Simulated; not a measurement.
# Ga3W3Ce3, PBE +U: a self-consistent calculation at fixed positions

Program: an electronic-structure code (development build), plane waves with its own PAW datasets. The cell is a known structure type with other elements put in, at an estimated volume. It was generated, and needn't be a real material.

## Input

Lengths are in Å, energies in eV and positions fractional. Keys for the starting density, mixing and convergence are left out.

```yaml
crystal:
  lattice:
    - [3.73070509, 6.46176766, 0.0]
    - [-3.73070509, 6.46176766, 0.0]
    - [0.0, 0.0, 4.5083686]
  atoms:
    - { symbol: Ga, position: [0.0, 0.0, 0.0] }
    - { symbol: Ga, position: [0.3333, 0.3334, 0.5] }
    - { symbol: Ga, position: [0.6667, 0.6666, 0.5] }
    - { symbol: W, position: [0.7572, 0.2428, 0.5] }
    - { symbol: W, position: [0.2428, 0.0, 0.5] }
    - { symbol: W, position: [0.0, 0.7572, 0.5] }
    - { symbol: Ce, position: [0.4224, 0.5776, 0.0] }
    - { symbol: Ce, position: [0.5776, 0.0, 0.0] }
    - { symbol: Ce, position: [0.0, 0.4224, 0.0] }
kpoints:
  mp_grid: { grid: [3, 3, 4], shift: [0.0, 0.0, 0.0] }
magnetization:
  spin_polarized: true
scf:
  occupations: { method: fermi_dirac, width: 0.1482 }
hamiltonian:
  pseudopotentials: { kind: paw }
  xc: pbe
  hubbard:
    projectors: all-electron-ortho-atomic
    sites: [{ species: Ce, l: f, u: 3.56, j: 0.42 }]
basis:
  ecutwfc: 420
```

## Result

- Free energy: -62225.7200 eV per cell, -6913.9689 eV per atom (its zero depends on the PAW datasets)
- Energy extrapolated to zero smearing: -62225.2869 eV per cell
- Valence electrons: 117
- k-points at the start of the run: 12
- Spin: collinear
- Total spin moment of the cell: about 3.3 μB

Electrons near each atom are the smooth valence density's integral over a sphere (radii in Å: Ga 1.40, W 1.40, Ce 1.40). The spheres may overlap, only waves up to 11 Å⁻¹ are summed, and the values aren't ionic charges. The spin moments are the program's own, from other spheres that don't overlap.

| Atom | Electrons | Spin moment, μB |
|---|---|---|
| Ga 1 | 12.10 | 0.00 |
| Ga 2 | 12.13 | 0.00 |
| Ga 3 | 12.13 | 0.00 |
| W 4 | 12.02 | 0.01 |
| W 5 | 12.02 | 0.01 |
| W 6 | 12.02 | 0.01 |
| Ce 7 | 9.36 | 0.98 |
| Ce 8 | 9.35 | 0.98 |
| Ce 9 | 9.36 | 0.98 |

Long-wave Fourier components of the smooth valence density, as its integral over the cell times exp(-iG·r), in electrons:

| h k l | d, Å | Re | Im |
|---|---|---|---|
| 0 1 0 | 6.462 | 5.79 | 0.00 |
| 1 0 0 | 6.462 | 5.80 | 0.00 |
| 1 1 0 | 6.462 | 5.80 | 0.00 |
| 0 0 1 | 4.508 | -19.1 | 0.00 |
| 1 2 0 | 3.731 | 14.6 | -6.15 |
| 1 -1 0 | 3.731 | 14.6 | -6.15 |
| 2 1 0 | 3.731 | 14.6 | 6.15 |
| 0 1 1 | 3.697 | 5.73 | 0.00 |
| 0 1 -1 | 3.697 | 5.73 | 0.00 |
| 1 0 1 | 3.697 | 5.72 | 0.00 |
| 1 0 -1 | 3.697 | 5.72 | 0.00 |
| 1 1 1 | 3.697 | 5.72 | 0.00 |
| 1 1 -1 | 3.697 | 5.72 | 0.00 |
| 0 2 0 | 3.231 | 3.08 | 0.00 |

This state isn't known to be the ground state. An open f shell has many self-consistent states, and a run often ends in a higher one.
